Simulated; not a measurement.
# Ir2LiO6Ag3, r2SCAN: a self-consistent calculation at fixed positions

Program: an electronic-structure code (development build), plane waves with its own PAW datasets. The cell is a slab in vacuum. It was generated, and needn't be a real material.

## Input

Lengths are in Å, energies in eV and positions fractional. Keys for the starting density, mixing and convergence are left out.

```yaml
crystal:
  lattice:
    - [5.403075, 0.0, 0.0]
    - [-2.685208, -4.741852, 0.0]
    - [0.0, 0.0, 21.89699855]
  atoms:
    - { symbol: Ir, position: [0.769586, 0.45447, 0.45587057] }
    - { symbol: Ir, position: [0.459009, 0.810882, 0.44688704] }
    - { symbol: Li, position: [0.116252, 0.147848, 0.45016516] }
    - { symbol: O, position: [0.483714, 0.501516, 0.38818106] }
    - { symbol: O, position: [0.818642, 0.82702, 0.50518628] }
    - { symbol: O, position: [0.111124, 0.773873, 0.40378072] }
    - { symbol: O, position: [0.532621, 0.188505, 0.50509139] }
    - { symbol: O, position: [0.103196, 0.458186, 0.49655272] }
    - { symbol: O, position: [0.762926, 0.126784, 0.40200439] }
    - { symbol: Ag, position: [0.455184, 0.154061, 0.61181895] }
    - { symbol: Ag, position: [0.11423, 0.497623, 0.59682825] }
    - { symbol: Ag, position: [0.76386, 0.875655, 0.58948417] }
kpoints:
  mp_grid: { grid: [4, 4, 1], shift: [0.5, 0.0, 0.0] }
magnetization:
  spin_polarized: false
scf:
  occupations: { method: fermi_dirac }
  lower_state_search: "off"
hamiltonian:
  pseudopotentials: { kind: paw }
  xc: r2scan
efield:
  axis: 3
  dipole_correction: true
  amplitude: 0.214
basis:
  ecutwfc: 500
```

## Result

- Free energy: -50312.5523 eV per cell, -4192.7127 eV per atom (its zero depends on the PAW datasets)
- Energy extrapolated to zero smearing: -50312.3868 eV per cell
- Valence electrons: 130
- k-points at the start of the run: 8
- Spin: not polarised

Electrons near each atom are the smooth valence density's integral over a sphere (radii in Å: Ir 1.40, Li 1.40, O 0.95, Ag 1.40). The spheres may overlap, only waves up to 11 Å⁻¹ are summed, and the values aren't ionic charges.

| Atom | Electrons |
|---|---|
| Ir 1 | 16.33 |
| Ir 2 | 15.82 |
| Li 3 | 3.06 |
| O 4 | 5.40 |
| O 5 | 5.64 |
| O 6 | 5.52 |
| O 7 | 5.75 |
| O 8 | 5.64 |
| O 9 | 5.56 |
| Ag 10 | 17.86 |
| Ag 11 | 17.89 |
| Ag 12 | 18.16 |

Long-wave Fourier components of the smooth valence density, as its integral over the cell times exp(-iG·r), in electrons:

| h k l | d, Å | Re | Im |
|---|---|---|---|
| 0 0 1 | 21.897 | -113 | 11.4 |
| 0 0 2 | 10.948 | 68.5 | -15.2 |
| 0 0 3 | 7.299 | -15.7 | 8.16 |
| 0 0 4 | 5.474 | -25.5 | 7.20 |
| 0 1 0 | 4.742 | -3.41 | 4.49 |
| 1 0 0 | 4.702 | -10.8 | 13.2 |
| 1 -1 0 | 4.688 | -17.4 | 4.99 |
| 0 1 1 | 4.634 | 9.64 | 0.08 |
| 0 1 -1 | 4.634 | -2.03 | -10.4 |
| 1 0 1 | 4.597 | 11.3 | -11.5 |
| 1 0 -1 | 4.597 | 5.58 | -14.6 |
| 1 -1 1 | 4.584 | 14.3 | -4.74 |
| 1 -1 -1 | 4.584 | 16.6 | -4.87 |
| 0 0 5 | 4.379 | 42.9 | -24.3 |

This state isn't known to be the ground state.
